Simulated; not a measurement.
# RuSnCa3, a composed functional: a self-consistent calculation at fixed positions

Program: an electronic-structure code (development build), plane waves with its own PAW datasets. The cell is a known structure type with other elements put in, at an estimated volume. It was generated, and needn't be a real material.

## Input

Lengths are in Å, energies in eV and positions fractional. Keys for the starting density, mixing and convergence are left out.

```yaml
crystal:
  lattice:
    - [4.95738062, 0.0, 0.0]
    - [0.0, 4.95738062, 0.0]
    - [0.0, 0.0, 4.95738062]
  atoms:
    - { symbol: Ru, position: [0.0, 0.0, 0.0] }
    - { symbol: Sn, position: [0.5, 0.5, 0.5] }
    - { symbol: Ca, position: [0.0, 0.5, 0.5] }
    - { symbol: Ca, position: [0.5, 0.0, 0.5] }
    - { symbol: Ca, position: [0.5, 0.5, 0.0] }
kpoints:
  mp_grid: { grid: [4, 4, 4], shift: [0.5, 0.5, 0.5] }
magnetization:
  spin_polarized: false
scf:
  occupations: { method: gaussian, width: 0.0869 }
  lower_state_search: "off"
hamiltonian:
  pseudopotentials: { kind: paw }
  xc: { exchange: r2scan, correlation: pbe }
basis:
  ecutwfc: 500
```

## Result

- Free energy: -17384.5501 eV per cell, -3476.9100 eV per atom (its zero depends on the PAW datasets)
- Energy extrapolated to zero smearing: -17384.5403 eV per cell
- Valence electrons: 60
- k-points at the start of the run: 4
- Spin: not polarised

Electrons near each atom are the smooth valence density's integral over a sphere (radii in Å: Ru 1.40, Sn 1.40, Ca 1.40). The spheres may overlap, only waves up to 11 Å⁻¹ are summed, and the values aren't ionic charges.

| Atom | Electrons |
|---|---|
| Ru 1 | 14.74 |
| Sn 2 | 13.16 |
| Ca 3 | 8.82 |
| Ca 4 | 8.82 |
| Ca 5 | 8.82 |

Long-wave Fourier components of the smooth valence density, as its integral over the cell times exp(-iG·r), in electrons:

| h k l | d, Å | Re | Im |
|---|---|---|---|
| 0 0 1 | 4.957 | -5.83 | 0.00 |
| 0 1 0 | 4.957 | -5.83 | 0.00 |
| 1 0 0 | 4.957 | -5.83 | 0.00 |
| 0 1 1 | 3.505 | 14.1 | 0.00 |
| 0 1 -1 | 3.505 | 14.1 | 0.00 |
| 1 0 1 | 3.505 | 14.1 | 0.00 |
| 1 0 -1 | 3.505 | 14.1 | 0.00 |
| 1 1 0 | 3.505 | 14.1 | 0.00 |
| 1 -1 0 | 3.505 | 14.1 | 0.00 |
| 1 1 1 | 2.862 | 17.6 | 0.00 |
| 1 1 -1 | 2.862 | 17.6 | 0.00 |
| 1 -1 1 | 2.862 | 17.6 | 0.00 |
| 1 -1 -1 | 2.862 | 17.6 | 0.00 |
| 0 0 2 | 2.479 | 28.7 | 0.00 |

This state isn't known to be the ground state.
